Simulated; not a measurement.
# Au4Se3Al2, r2SCAN: a self-consistent calculation at fixed positions

Program: an electronic-structure code (development build), plane waves with its own PAW datasets. The cell is a known structure type with other elements put in, then strained and with its atoms displaced. It was generated, and needn't be a real material.

## Input

Lengths are in Å, energies in eV and positions fractional. Keys for the starting density, mixing and convergence are left out.

```yaml
crystal:
  lattice:
    - [0.067618, 3.793404, 0.006032]
    - [6.627005, -1.782357, -0.04837]
    - [0.120372, 1.885213, -7.444565]
  atoms:
    - { symbol: Au, position: [0.111108, 0.872047, 0.643476] }
    - { symbol: Au, position: [0.897062, 0.127609, 0.359085] }
    - { symbol: Se, position: [0.007361, 0.003513, 0.000182] }
    - { symbol: Al, position: [0.285315, 0.931719, 0.36129] }
    - { symbol: Al, position: [0.712738, 0.065898, 0.640288] }
    - { symbol: Se, position: [0.393945, 0.559719, 0.772664] }
    - { symbol: Se, position: [0.607591, 0.445881, 0.233735] }
    - { symbol: Au, position: [0.290909, 0.728339, 0.15082] }
    - { symbol: Au, position: [0.702576, 0.26504, 0.856515] }
kpoints:
  mp_grid: { grid: [5, 3, 3], shift: [0.0, 0.5, 0.5] }
magnetization:
  spin_polarized: false
scf:
  occupations: { method: fermi_dirac, width: 0.1453 }
  lower_state_search: "off"
hamiltonian:
  pseudopotentials: { kind: paw }
  xc: r2scan
basis:
  ecutwfc: 500
```

## Result

- Free energy: -70165.8743 eV per cell, -7796.2083 eV per atom (its zero depends on the PAW datasets)
- Energy extrapolated to zero smearing: -70165.7663 eV per cell
- Valence electrons: 130
- k-points at the start of the run: 23
- Spin: not polarised

Electrons near each atom are the smooth valence density's integral over a sphere (radii in Å: Au 1.40, Se 1.40, Al 1.40). The spheres may overlap, only waves up to 11 Å⁻¹ are summed, and the values aren't ionic charges.

| Atom | Electrons |
|---|---|
| Au 1 | 18.27 |
| Au 2 | 18.26 |
| Se 3 | 14.93 |
| Al 4 | 3.71 |
| Al 5 | 3.68 |
| Se 6 | 14.86 |
| Se 7 | 14.88 |
| Au 8 | 17.97 |
| Au 9 | 17.95 |

Long-wave Fourier components of the smooth valence density, as its integral over the cell times exp(-iG·r), in electrons:

| h k l | d, Å | Re | Im |
|---|---|---|---|
| 0 0 1 | 7.447 | 14.6 | -0.38 |
| 0 1 0 | 6.657 | 10.8 | 0.14 |
| 0 1 1 | 5.009 | -8.28 | 0.32 |
| 0 1 -1 | 4.918 | -6.08 | -1.44 |
| 0 0 2 | 3.723 | -25.1 | 1.37 |
| 1 0 1 | 3.575 | -1.67 | -0.81 |
| 1 0 0 | 3.572 | 6.27 | -1.15 |
| 1 -1 0 | 3.518 | 1.27 | -0.19 |
| 1 -1 1 | 3.505 | 4.88 | -0.66 |
| 0 2 0 | 3.328 | 4.66 | -2.14 |
| 0 1 2 | 3.276 | 68.1 | -2.20 |
| 0 1 -2 | 3.224 | -9.55 | -1.60 |
| 0 2 1 | 3.060 | -8.88 | -1.62 |
| 0 2 -1 | 3.018 | 6.44 | -0.74 |

This state isn't known to be the ground state.
